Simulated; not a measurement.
# Cu4Sm3Ge4, a composed functional: a self-consistent calculation at fixed positions

Program: an electronic-structure code (development build), plane waves with its own PAW datasets. The cell is a known structure type with other elements put in, then strained and with its atoms displaced. It was generated, and needn't be a real material.

## Input

Lengths are in Å, energies in eV and positions fractional. Keys for the starting density, mixing and convergence are left out.

```yaml
crystal:
  lattice:
    - [-0.016767, -0.082539, 4.257011]
    - [-0.060803, -6.999209, 0.130833]
    - [7.156681, 3.604562, -2.22176]
  atoms:
    - { symbol: Cu, position: [0.326985, 0.094103, 0.63825] }
    - { symbol: Cu, position: [0.675365, 0.872423, 0.331935] }
    - { symbol: Cu, position: [0.292565, 0.528456, 0.627852] }
    - { symbol: Cu, position: [0.746567, 0.495034, 0.380321] }
    - { symbol: Sm, position: [0.200108, 0.124069, 0.260263] }
    - { symbol: Sm, position: [0.867146, 0.870336, 0.760124] }
    - { symbol: Ge, position: [0.287155, 0.680226, 0.414319] }
    - { symbol: Ge, position: [0.800788, 0.295169, 0.573524] }
    - { symbol: Sm, position: [0.9792, 0.531861, 0.993103] }
    - { symbol: Ge, position: [0.50995, 0.818944, 0.999255] }
    - { symbol: Ge, position: [0.484249, 0.214519, 0.988108] }
kpoints:
  mp_grid: { grid: [5, 3, 3], shift: [0.0, 0.0, 0.5] }
magnetization:
  spin_polarized: false
scf:
  occupations: { method: fermi_dirac }
  lower_state_search: standard
hamiltonian:
  pseudopotentials: { kind: paw }
  xc: { exchange: r2scan, correlation: pbesol }
basis:
  ecutwfc: 500
```

## Result

- Free energy: -68574.2595 eV per cell, -6234.0236 eV per atom (its zero depends on the PAW datasets)
- Energy extrapolated to zero smearing: -68574.0072 eV per cell
- Valence electrons: 180
- k-points at the start of the run: 23
- Spin: not polarised

Electrons near each atom are the smooth valence density's integral over a sphere (radii in Å: Cu 1.40, Sm 1.40, Ge 1.40). The spheres may overlap, only waves up to 11 Å⁻¹ are summed, and the values aren't ionic charges.

| Atom | Electrons |
|---|---|
| Cu 1 | 18.49 |
| Cu 2 | 18.52 |
| Cu 3 | 18.65 |
| Cu 4 | 18.68 |
| Sm 5 | 13.78 |
| Sm 6 | 13.74 |
| Ge 7 | 13.20 |
| Ge 8 | 13.13 |
| Sm 9 | 13.77 |
| Ge 10 | 13.25 |
| Ge 11 | 13.00 |

Long-wave Fourier components of the smooth valence density, as the integral over the cell of the density times exp(-iG·r), in electrons:

| h k l | d, Å | Re | Im |
|---|---|---|---|
| 0 0 1 | 7.117 | -29.0 | -0.49 |
| 0 1 -1 | 6.321 | 3.41 | 1.91 |
| 0 1 0 | 6.235 | -3.27 | 6.91 |
| 1 0 -1 | 4.085 | -17.5 | -1.04 |
| 1 0 0 | 4.068 | -19.4 | -0.86 |
| 0 1 -2 | 3.959 | 0.42 | -0.99 |
| 0 1 1 | 3.895 | 21.7 | 2.37 |
| 1 1 -1 | 3.698 | 2.96 | 1.94 |
| 1 -1 0 | 3.575 | -6.74 | -2.14 |
| 0 0 2 | 3.558 | 12.6 | 3.95 |
| 0 2 -1 | 3.497 | -21.6 | 4.33 |
| 1 1 -2 | 3.303 | -2.98 | 0.00 |
| 1 1 0 | 3.261 | -24.5 | -5.63 |
| 1 -1 1 | 3.198 | 0.27 | -7.61 |

This state isn't known to be the ground state. Spin polarisation was switched off, and a magnetic state may lie much lower.
